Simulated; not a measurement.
# Mg2K4H8, PBE: a self-consistent calculation at fixed positions

Program: an electronic-structure code (development build), plane waves with its own PAW datasets. The cell is strained, with displaced atoms. It was generated, and needn't be a real material.

## Input

Lengths are in Å, energies in eV and positions fractional. Keys for the starting density, mixing and convergence are left out.

```yaml
crystal:
  lattice:
    - [-2.038745, 2.075232, 6.931431]
    - [4.066795, 0.008834, -0.005799]
    - [0.017668, 8.097656, 0.065607]
  atoms:
    - { symbol: Mg, position: [0.998485, 0.007225, 0.00228] }
    - { symbol: Mg, position: [0.996274, 0.006756, 0.493198] }
    - { symbol: K, position: [0.703243, 0.363499, 0.326029] }
    - { symbol: K, position: [0.710206, 0.343284, 0.821246] }
    - { symbol: K, position: [0.298842, 0.630345, 0.166251] }
    - { symbol: K, position: [0.300909, 0.651541, 0.680106] }
    - { symbol: H, position: [0.280814, 0.148989, 0.932641] }
    - { symbol: H, position: [0.298647, 0.147458, 0.415283] }
    - { symbol: H, position: [0.688741, 0.843241, 0.586372] }
    - { symbol: H, position: [0.702936, 0.843291, 0.07356] }
    - { symbol: H, position: [0.994662, 0.975891, 0.257151] }
    - { symbol: H, position: [0.982215, 0.984691, 0.751735] }
    - { symbol: H, position: [0.011018, 0.512802, 0.001656] }
    - { symbol: H, position: [0.998032, 0.488762, 0.500119] }
kpoints:
  mp_grid: { grid: [3, 5, 3], shift: [0.5, 0.5, 0.5] }
magnetization:
  spin_polarized: false
scf:
  occupations: { method: fermi_dirac }
  lower_state_search: "off"
hamiltonian:
  pseudopotentials: { kind: paw }
  xc: pbe
basis:
  ecutwfc: 420
```

## Result

- Free energy: -10129.1512 eV per cell, -723.5108 eV per atom (its zero depends on the PAW datasets)
- Energy extrapolated to zero smearing: -10129.1512 eV per cell
- Valence electrons: 64
- k-points at the start of the run: 23
- Spin: not polarised

Electrons near each atom are the smooth valence density's integral over a sphere (radii in Å: Mg 1.40, K 1.40, H 0.66). The spheres may overlap, only waves up to 11 Å⁻¹ are summed, and the values aren't ionic charges.

| Atom | Electrons |
|---|---|
| Mg 1 | 8.97 |
| Mg 2 | 8.96 |
| K 3 | 7.84 |
| K 4 | 7.85 |
| K 5 | 7.84 |
| K 6 | 7.84 |
| H 7 | 0.64 |
| H 8 | 0.62 |
| H 9 | 0.63 |
| H 10 | 0.63 |
| H 11 | 0.66 |
| H 12 | 0.65 |
| H 13 | 0.65 |
| H 14 | 0.65 |

Long-wave Fourier components of the smooth valence density, as its integral over the cell times exp(-iG·r), in electrons:

| h k l | d, Å | Re | Im |
|---|---|---|---|
| 0 0 1 | 7.737 | 0.46 | -0.13 |
| 1 0 0 | 6.911 | 12.2 | 0.52 |
| 1 0 1 | 6.132 | 0.05 | -1.35 |
| 1 0 -1 | 4.532 | 0.32 | -0.46 |
| 1 -1 0 | 3.905 | 3.94 | 1.51 |
| 1 0 2 | 3.902 | 3.16 | 0.62 |
| 0 1 0 | 3.898 | 2.67 | -0.67 |
| 0 0 2 | 3.868 | 3.41 | 0.23 |
| 0 1 1 | 3.611 | -0.43 | 0.57 |
| 1 -1 1 | 3.602 | -0.67 | -1.02 |
| 2 0 1 | 3.572 | -1.15 | -0.78 |
| 2 0 0 | 3.456 | -3.55 | 1.16 |
| 1 -1 -1 | 3.381 | 0.53 | 2.52 |
| 0 1 -1 | 3.364 | 0.05 | -0.26 |

This state isn't known to be the ground state.
